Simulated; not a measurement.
# Se8Re4, a composed functional: a self-consistent calculation at fixed positions

Program: an electronic-structure code (development build), plane waves with its own PAW datasets. The cell is a slab in vacuum. It was generated, and needn't be a real material.

## Input

Lengths are in Å, energies in eV and positions fractional. Keys for the starting density, mixing and convergence are left out.

```yaml
crystal:
  lattice:
    - [6.706456, 0.0, 0.0]
    - [3.082391, -7.326903, 0.0]
    - [0.0, 0.0, 14.9503]
  atoms:
    - { symbol: Se, position: [0.967545, 0.308777, 0.072323] }
    - { symbol: Se, position: [0.381729, 0.052291, 0.249858] }
    - { symbol: Re, position: [0.287117, 0.79294, 0.285243] }
    - { symbol: Re, position: [0.036184, 0.589585, 0.062801] }
    - { symbol: Se, position: [0.642735, 0.46553, 0.255795] }
    - { symbol: Se, position: [0.698699, 0.869755, 0.09089] }
    - { symbol: Se, position: [0.240934, 0.800726, 0.10173] }
    - { symbol: Se, position: [0.092697, 0.537064, 0.255313] }
    - { symbol: Se, position: [0.902856, 0.99241, 0.258758] }
    - { symbol: Se, position: [0.446708, 0.353036, 0.083719] }
    - { symbol: Re, position: [0.623129, 0.596933, 0.085789] }
    - { symbol: Re, position: [0.745, 0.747178, 0.261699] }
kpoints:
  mp_grid: { grid: [3, 3, 1], shift: [0.5, 0.0, 0.0] }
magnetization:
  spin_polarized: false
scf:
  occupations: { method: fermi_dirac, width: 0.057 }
  lower_state_search: "off"
hamiltonian:
  pseudopotentials: { kind: paw }
  xc:
    exchange: { pbe: { weight: 1.0, kappa: 1.236, mu: 0.1481 } }
    correlation: lyp
basis:
  ecutwfc: 420
```

## Result

- Free energy: -86467.9064 eV per cell, -7205.6589 eV per atom (its zero depends on the PAW datasets)
- Energy extrapolated to zero smearing: -86467.8412 eV per cell
- Valence electrons: 188
- k-points at the start of the run: 5
- Spin: not polarised

Electrons near each atom are the smooth valence density's integral over a sphere (radii in Å: Se 1.40, Re 1.40). The spheres may overlap, only waves up to 11 Å⁻¹ are summed, and the values aren't ionic charges.

| Atom | Electrons |
|---|---|
| Se 1 | 14.98 |
| Se 2 | 14.94 |
| Re 3 | 13.35 |
| Re 4 | 13.45 |
| Se 5 | 14.89 |
| Se 6 | 15.13 |
| Se 7 | 15.08 |
| Se 8 | 15.10 |
| Se 9 | 15.02 |
| Se 10 | 14.89 |
| Re 11 | 13.58 |
| Re 12 | 13.59 |

Long-wave Fourier components of the smooth valence density, as its integral over the cell times exp(-iG·r), in electrons:

| h k l | d, Å | Re | Im |
|---|---|---|---|
| 0 0 1 | 14.950 | 73.2 | -137 |
| 0 0 2 | 7.475 | -41.9 | -62.3 |
| 0 1 0 | 7.327 | -18.5 | 36.3 |
| 0 1 1 | 6.579 | 9.90 | 12.0 |
| 0 1 -1 | 6.579 | -50.2 | 1.59 |
| 1 0 0 | 6.182 | 0.95 | 5.71 |
| 1 1 0 | 6.011 | -5.73 | -4.01 |
| 1 0 1 | 5.713 | 4.77 | 5.99 |
| 1 0 -1 | 5.713 | -2.30 | 2.97 |
| 1 1 1 | 5.577 | -9.73 | 1.73 |
| 1 1 -1 | 5.577 | -3.05 | -2.33 |
| 0 1 2 | 5.232 | -10.6 | -1.13 |
| 0 1 -2 | 5.232 | -22.4 | -31.9 |
| 0 0 3 | 4.983 | 14.8 | -1.00 |

This state isn't known to be the ground state.
